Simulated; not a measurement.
# O4As4S4, r2SCAN: a self-consistent calculation at fixed positions

Program: an electronic-structure code (development build), plane waves with its own PAW datasets. The cell is a known structure type with other elements put in, at an estimated volume. It was generated, and needn't be a real material.

## Input

Lengths are in Å, energies in eV and positions fractional. Keys for the starting density, mixing and convergence are left out.

```yaml
crystal:
  lattice:
    - [5.567954, 0.0, 0.0]
    - [0.0, 5.496651, 0.0]
    - [-2.118918, 0.0, 5.194848]
  atoms:
    - { symbol: O, position: [0.272, 0.0, 0.289] }
    - { symbol: O, position: [0.728, 0.0, 0.711] }
    - { symbol: O, position: [0.275, 0.502, 0.787] }
    - { symbol: O, position: [0.725, 0.498, 0.213] }
    - { symbol: As, position: [0.154, 0.371, 0.363] }
    - { symbol: As, position: [0.846, 0.629, 0.637] }
    - { symbol: As, position: [0.155, 0.129, 0.863] }
    - { symbol: As, position: [0.845, 0.871, 0.137] }
    - { symbol: S, position: [0.346, 0.63, 0.175] }
    - { symbol: S, position: [0.654, 0.37, 0.825] }
    - { symbol: S, position: [0.343, 0.869, 0.675] }
    - { symbol: S, position: [0.657, 0.131, 0.325] }
kpoints:
  mp_grid: { grid: [4, 4, 4], shift: [0.5, 0.0, 0.0] }
magnetization:
  spin_polarized: false
scf:
  occupations: { method: fermi_dirac }
  lower_state_search: "off"
hamiltonian:
  pseudopotentials: { kind: paw }
  xc: r2scan
basis:
  ecutwfc: 500
```

## Result

- Free energy: -25335.1998 eV per cell, -2111.2666 eV per atom (its zero depends on the PAW datasets)
- Energy extrapolated to zero smearing: -25335.1007 eV per cell
- Valence electrons: 108
- k-points at the start of the run: 32
- Spin: not polarised

Electrons near each atom are the smooth valence density's integral over a sphere (radii in Å: O 0.95, As 1.40, S 1.32). The spheres may overlap, only waves up to 11 Å⁻¹ are summed, and the values aren't ionic charges.

| Atom | Electrons |
|---|---|
| O 1 | 5.55 |
| O 2 | 5.55 |
| O 3 | 5.55 |
| O 4 | 5.55 |
| As 5 | 13.92 |
| As 6 | 13.92 |
| As 7 | 13.92 |
| As 8 | 13.92 |
| S 9 | 5.30 |
| S 10 | 5.30 |
| S 11 | 5.30 |
| S 12 | 5.30 |

Long-wave Fourier components of the smooth valence density, as its integral over the cell times exp(-iG·r), in electrons:

| h k l | d, Å | Re | Im |
|---|---|---|---|
| 0 1 0 | 5.497 | -0.03 | 0.00 |
| 0 0 1 | 5.195 | -0.13 | 0.00 |
| 1 0 0 | 5.156 | 15.6 | 0.00 |
| 1 0 -1 | 4.639 | -0.31 | 0.00 |
| 0 1 1 | 3.776 | 11.2 | 0.00 |
| 0 1 -1 | 3.776 | 11.5 | 0.00 |
| 1 1 0 | 3.760 | -18.2 | 0.00 |
| 1 -1 0 | 3.760 | 18.6 | 0.00 |
| 1 1 -1 | 3.545 | 6.88 | 0.00 |
| 1 -1 -1 | 3.545 | 6.78 | 0.00 |
| 1 0 1 | 3.118 | -0.03 | 0.00 |
| 1 0 -2 | 2.780 | -30.5 | 0.00 |
| 2 0 -1 | 2.761 | 0.32 | 0.00 |
| 0 2 0 | 2.748 | 14.0 | 0.00 |

This state isn't known to be the ground state.
